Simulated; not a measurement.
# Tl3Y3Mg3, PBE: a self-consistent calculation at fixed positions

Program: an electronic-structure code (development build), plane waves with its own PAW datasets. The cell is a slab in vacuum. It was generated, and needn't be a real material.

## Input

Lengths are in Å, energies in eV and positions fractional. Keys for the starting density, mixing and convergence are left out.

```yaml
crystal:
  lattice:
    - [7.484325, 0.0, 0.0]
    - [-0.015494, -4.529594, 0.0]
    - [0.0, 0.0, 18.693285]
  atoms:
    - { symbol: Tl, position: [0.568965, 0.488106, 0.164671] }
    - { symbol: Tl, position: [0.081271, 0.49111, 0.273575] }
    - { symbol: "Y", position: [0.88774, 0.983245, 0.196106] }
    - { symbol: "Y", position: [0.472602, 0.996318, 0.038012] }
    - { symbol: "Y", position: [0.356718, 0.978594, 0.249798] }
    - { symbol: Tl, position: [0.061758, 0.026945, 0.046419] }
    - { symbol: Mg, position: [0.699712, 0.520371, 0.29763] }
    - { symbol: Mg, position: [0.804274, 0.519979, 0.042202] }
    - { symbol: Mg, position: [0.182124, 0.489195, 0.122516] }
kpoints:
  mp_grid: { grid: [3, 4, 1], shift: [0.0, 0.0, 0.0] }
magnetization:
  spin_polarized: false
scf:
  occupations: { method: fermi_dirac }
  lower_state_search: "off"
hamiltonian:
  pseudopotentials: { kind: paw }
  xc: pbe
basis:
  ecutwfc: 420
```

## Result

- Free energy: -51648.1220 eV per cell, -5738.6802 eV per atom (its zero depends on the PAW datasets)
- Energy extrapolated to zero smearing: -51647.9644 eV per cell
- Valence electrons: 102
- k-points at the start of the run: 7
- Spin: not polarised

Electrons near each atom are the smooth valence density's integral over a sphere (radii in Å: Tl 1.40, Y 1.40, Mg 1.40). The spheres may overlap, only waves up to 11 Å⁻¹ are summed, and the values aren't ionic charges.

| Atom | Electrons |
|---|---|
| Tl 1 | 11.49 |
| Tl 2 | 11.46 |
| Y 3 | 8.86 |
| Y 4 | 8.73 |
| Y 5 | 8.79 |
| Tl 6 | 11.44 |
| Mg 7 | 8.90 |
| Mg 8 | 8.87 |
| Mg 9 | 9.00 |

Long-wave Fourier components of the smooth valence density, as the integral over the cell of the density times exp(-iG·r), in electrons:

| h k l | d, Å | Re | Im |
|---|---|---|---|
| 0 0 1 | 18.693 | 44.5 | -69.6 |
| 0 0 2 | 9.347 | -15.6 | -33.7 |
| 1 0 0 | 7.484 | 6.65 | 0.96 |
| 1 0 1 | 6.948 | 3.54 | -4.11 |
| 1 0 -1 | 6.948 | 3.23 | 2.85 |
| 0 0 3 | 6.231 | 6.94 | 1.34 |
| 1 0 2 | 5.842 | -0.75 | -0.28 |
| 1 0 -2 | 5.842 | 4.15 | 1.30 |
| 1 0 3 | 4.789 | 4.81 | 1.33 |
| 1 0 -3 | 4.789 | 6.42 | 4.65 |
| 0 0 4 | 4.673 | 19.2 | -20.6 |
| 0 1 0 | 4.530 | -12.1 | 0.61 |
| 0 1 1 | 4.402 | 4.68 | 13.3 |
| 0 1 -1 | 4.402 | 2.55 | -15.5 |

This state isn't known to be the ground state.
